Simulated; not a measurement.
# EuMg2Sb2, PBE: a self-consistent calculation at fixed positions

Program: an electronic-structure code (development build), plane waves with its own PAW datasets. The cell is a known structure type with other elements put in, at an estimated volume. It was generated, and needn't be a real material.

## Input

Lengths are in Å, energies in eV and positions fractional. Keys for the starting density, mixing and convergence are left out.

```yaml
crystal:
  lattice:
    - [2.295465, 3.975862, 0.0]
    - [-2.295465, 3.975862, 0.0]
    - [0.0, 0.0, 7.542242]
  atoms:
    - { symbol: Eu, position: [0.0, 0.0, 0.0] }
    - { symbol: Mg, position: [0.3333, 0.3334, 0.6342] }
    - { symbol: Mg, position: [0.6667, 0.6666, 0.3658] }
    - { symbol: Sb, position: [0.3333, 0.3334, 0.2507] }
    - { symbol: Sb, position: [0.6667, 0.6666, 0.7493] }
kpoints:
  mp_grid: { grid: [5, 5, 3], shift: [0.0, 0.0, 0.5] }
magnetization:
  spin_polarized: false
scf:
  occupations: { method: fermi_dirac }
  lower_state_search: "off"
hamiltonian:
  pseudopotentials: { kind: paw }
  xc: pbe
basis:
  ecutwfc: 420
```

## Result

- Free energy: -25579.8626 eV per cell, -5115.9725 eV per atom (its zero depends on the PAW datasets)
- Energy extrapolated to zero smearing: -25579.3885 eV per cell
- Valence electrons: 67
- k-points at the start of the run: 24
- Spin: not polarised

Electrons near each atom are the smooth valence density's integral over a sphere (radii in Å: Eu 1.40, Mg 1.40, Sb 1.40). The spheres may overlap, only waves up to 11 Å⁻¹ are summed, and the values aren't ionic charges.

| Atom | Electrons |
|---|---|
| Eu 1 | 14.75 |
| Mg 2 | 8.96 |
| Mg 3 | 8.96 |
| Sb 4 | 13.31 |
| Sb 5 | 13.31 |

Long-wave Fourier components of the smooth valence density, as its integral over the cell times exp(-iG·r), in electrons:

| h k l | d, Å | Re | Im |
|---|---|---|---|
| 0 0 1 | 7.542 | 2.76 | 0.00 |
| 0 1 0 | 3.976 | -6.99 | 0.00 |
| 1 0 0 | 3.976 | -6.96 | 0.00 |
| 1 1 0 | 3.976 | -6.96 | 0.00 |
| 0 0 2 | 3.771 | -11.5 | 0.00 |
| 0 1 1 | 3.517 | 8.28 | 0.00 |
| 0 1 -1 | 3.517 | 23.7 | 0.00 |
| 1 0 1 | 3.517 | 8.27 | 0.00 |
| 1 0 -1 | 3.517 | 23.7 | 0.00 |
| 1 1 1 | 3.517 | 23.7 | 0.00 |
| 1 1 -1 | 3.517 | 8.27 | 0.00 |
| 0 1 2 | 2.736 | 6.34 | 0.00 |
| 0 1 -2 | 2.736 | 29.3 | 0.00 |
| 1 0 2 | 2.736 | 6.32 | 0.00 |

This state isn't known to be the ground state.
